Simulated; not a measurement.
# C5ONSH9, LDA: a self-consistent calculation at fixed positions

Program: an electronic-structure code (development build), plane waves with its own PAW datasets. The system is an isolated atom, molecule or cluster in a periodic box.

## Input

Lengths are in Å, energies in eV and positions fractional. Keys for the starting density, mixing and convergence are left out.

```yaml
crystal:
  lattice:
    - [15.476669, 0.0, 0.0]
    - [0.0, 13.80154, 0.0]
    - [0.0, 0.0, 14.267569]
  atoms:
    - { symbol: C, position: [0.53964051, 0.589583658, 0.563129021] }
    - { symbol: C, position: [0.618527148, 0.573564933, 0.523016603] }
    - { symbol: C, position: [0.618302307, 0.497030491, 0.443428338] }
    - { symbol: O, position: [0.570113745, 0.527744797, 0.370445306] }
    - { symbol: C, position: [0.460890554, 0.532176217, 0.541283247] }
    - { symbol: C, position: [0.390179025, 0.535559729, 0.596278879] }
    - { symbol: "N", position: [0.314455753, 0.483301556, 0.586787567] }
    - { symbol: S, position: [0.330080751, 0.364083592, 0.625547959] }
    - { symbol: H, position: [0.536702186, 0.648245359, 0.617158866] }
    - { symbol: H, position: [0.666549694, 0.618887783, 0.544022743] }
    - { symbol: H, position: [0.59373322, 0.43488207, 0.473661103] }
    - { symbol: H, position: [0.686317787, 0.488790096, 0.42512131] }
    - { symbol: H, position: [0.596247966, 0.590905434, 0.340265106] }
    - { symbol: H, position: [0.456242355, 0.485524356, 0.486526121] }
    - { symbol: H, position: [0.393064232, 0.57901236, 0.659734894] }
    - { symbol: H, position: [0.313682213, 0.471140435, 0.504919525] }
    - { symbol: H, position: [0.419063862, 0.351754641, 0.588947664] }
kpoints:
  mp_grid: { grid: [1, 1, 1], shift: [0.0, 0.0, 0.0] }
magnetization:
  spin_polarized: false
scf:
  occupations: { method: fermi_dirac }
  lower_state_search: "off"
hamiltonian:
  pseudopotentials: { kind: paw }
  xc: lda
basis:
  ecutwfc: 420
```

## Result

- Free energy: -3149.7674 eV per cell, -185.2804 eV per atom (its zero depends on the PAW datasets)
- Energy extrapolated to zero smearing: -3149.7674 eV per cell
- Valence electrons: 46
- k-points at the start of the run: 1
- Spin: not polarised

Electrons near each atom are the smooth valence density's integral over a sphere (radii in Å: C 1.06, O 0.95, N 1.02, S 1.32, H 0.66). The spheres may overlap, only waves up to 11 Å⁻¹ are summed, and the values aren't ionic charges.

| Atom | Electrons |
|---|---|
| C 1 | 4.54 |
| C 2 | 4.60 |
| C 3 | 5.02 |
| O 4 | 5.96 |
| C 5 | 4.71 |
| C 6 | 4.83 |
| N 7 | 5.28 |
| S 8 | 5.57 |
| H 9 | 0.82 |
| H 10 | 0.95 |
| H 11 | 0.95 |
| H 12 | 0.88 |
| H 13 | 0.84 |
| H 14 | 0.96 |
| H 15 | 0.87 |
| H 16 | 0.72 |
| H 17 | 0.64 |

Long-wave Fourier components of the smooth valence density, as its integral over the cell times exp(-iG·r), in electrons:

| h k l | d, Å | Re | Im |
|---|---|---|---|
| 1 0 0 | 15.477 | -32.9 | -3.55 |
| 0 0 1 | 14.268 | -37.7 | 7.13 |
| 0 1 0 | 13.802 | -40.1 | 2.41 |
| 1 0 1 | 10.490 | 37.8 | -1.39 |
| 1 0 -1 | 10.490 | 16.3 | 5.21 |
| 1 1 0 | 10.301 | 22.5 | -1.78 |
| 1 -1 0 | 10.301 | 35.4 | 6.07 |
| 0 1 1 | 9.920 | 35.0 | -7.35 |
| 0 1 -1 | 9.920 | 31.2 | 2.08 |
| 1 1 1 | 8.352 | -28.6 | 1.69 |
| 1 1 -1 | 8.352 | -9.40 | 3.16 |
| 1 -1 1 | 8.352 | -37.6 | -0.18 |
| 1 -1 -1 | 8.352 | -20.1 | -9.10 |
| 2 0 0 | 7.738 | 6.65 | -1.11 |

This state isn't known to be the ground state.
